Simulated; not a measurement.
# Li8I3BiCl4, r2SCAN: a self-consistent calculation at fixed positions

Program: an electronic-structure code (development build), plane waves with its own PAW datasets. The cell is a crystal's, with a point defect. It was generated, and needn't be a real material.

## Input

Lengths are in Å, energies in eV and positions fractional. Keys for the starting density, mixing and convergence are left out.

```yaml
crystal:
  lattice:
    - [6.751971, -0.005433, -0.070772]
    - [-0.006326, 7.802387, -0.003325]
    - [-0.075935, -0.003074, 7.168563]
  atoms:
    - { symbol: Li, position: [0.357324, 0.367093, 0.012599] }
    - { symbol: Li, position: [0.197316, 0.1047, 0.59523] }
    - { symbol: Li, position: [0.11175, 0.64355, 0.555578] }
    - { symbol: Li, position: [0.330824, 0.892394, 0.097547] }
    - { symbol: Li, position: [0.86725, 0.158205, 0.95164] }
    - { symbol: Li, position: [0.675723, 0.400395, 0.40245] }
    - { symbol: Li, position: [0.633324, 0.840539, 0.451786] }
    - { symbol: Li, position: [0.768711, 0.596889, 0.895996] }
    - { symbol: I, position: [0.228325, 0.626735, 0.923574] }
    - { symbol: I, position: [0.285983, 0.382574, 0.398805] }
    - { symbol: Bi, position: [0.709679, 0.869246, 0.092013] }
    - { symbol: I, position: [0.797147, 0.122579, 0.60073] }
    - { symbol: Cl, position: [0.221391, 0.112821, 0.928102] }
    - { symbol: Cl, position: [0.300026, 0.867461, 0.444181] }
    - { symbol: Cl, position: [0.703394, 0.366893, 0.066267] }
    - { symbol: Cl, position: [0.79761, 0.62646, 0.573477] }
kpoints:
  mp_grid: { grid: [3, 3, 3], shift: [0.5, 0.0, 0.0] }
magnetization:
  spin_polarized: false
scf:
  occupations: { method: cold, width: 0.0398 }
  lower_state_search: "off"
hamiltonian:
  pseudopotentials: { kind: paw }
  xc: r2scan
total_charge: 1
basis:
  ecutwfc: 500
```

## Result

- Free energy: -40994.9970 eV per cell, -2562.1873 eV per atom (its zero depends on the PAW datasets)
- Energy extrapolated to zero smearing: -40994.9973 eV per cell
- Valence electrons: 117
- k-points at the start of the run: 14
- Spin: not polarised

Electrons near each atom are the smooth valence density's integral over a sphere (radii in Å: Li 1.40, I 1.40, Bi 1.40, Cl 1.28). The spheres may overlap, only waves up to 11 Å⁻¹ are summed, and the values aren't ionic charges.

| Atom | Electrons |
|---|---|
| Li 1 | 3.14 |
| Li 2 | 2.85 |
| Li 3 | 3.06 |
| Li 4 | 2.99 |
| Li 5 | 3.03 |
| Li 6 | 2.80 |
| Li 7 | 3.08 |
| Li 8 | 2.89 |
| I 9 | 15.17 |
| I 10 | 15.19 |
| Bi 11 | 12.79 |
| I 12 | 15.15 |
| Cl 13 | 6.28 |
| Cl 14 | 6.28 |
| Cl 15 | 6.29 |
| Cl 16 | 6.32 |

Long-wave Fourier components of the smooth valence density, as its integral over the cell times exp(-iG·r), in electrons:

| h k l | d, Å | Re | Im |
|---|---|---|---|
| 0 1 0 | 7.802 | -2.47 | 0.02 |
| 0 0 1 | 7.167 | -0.34 | 1.44 |
| 1 0 0 | 6.751 | -1.87 | -2.80 |
| 0 1 -1 | 5.281 | -1.80 | 11.1 |
| 0 1 1 | 5.276 | -1.43 | 17.6 |
| 1 -1 0 | 5.109 | -0.23 | 20.7 |
| 1 1 0 | 5.101 | 3.62 | 17.4 |
| 1 0 -1 | 4.967 | 0.47 | -15.1 |
| 1 0 1 | 4.863 | -5.36 | 10.0 |
| 1 -1 -1 | 4.191 | -3.96 | 9.50 |
| 1 1 -1 | 4.189 | -0.59 | -13.0 |
| 1 -1 1 | 4.130 | -3.62 | -11.0 |
| 1 1 1 | 4.124 | 1.85 | 11.1 |
| 0 2 0 | 3.901 | 0.19 | -2.33 |

This state isn't known to be the ground state.
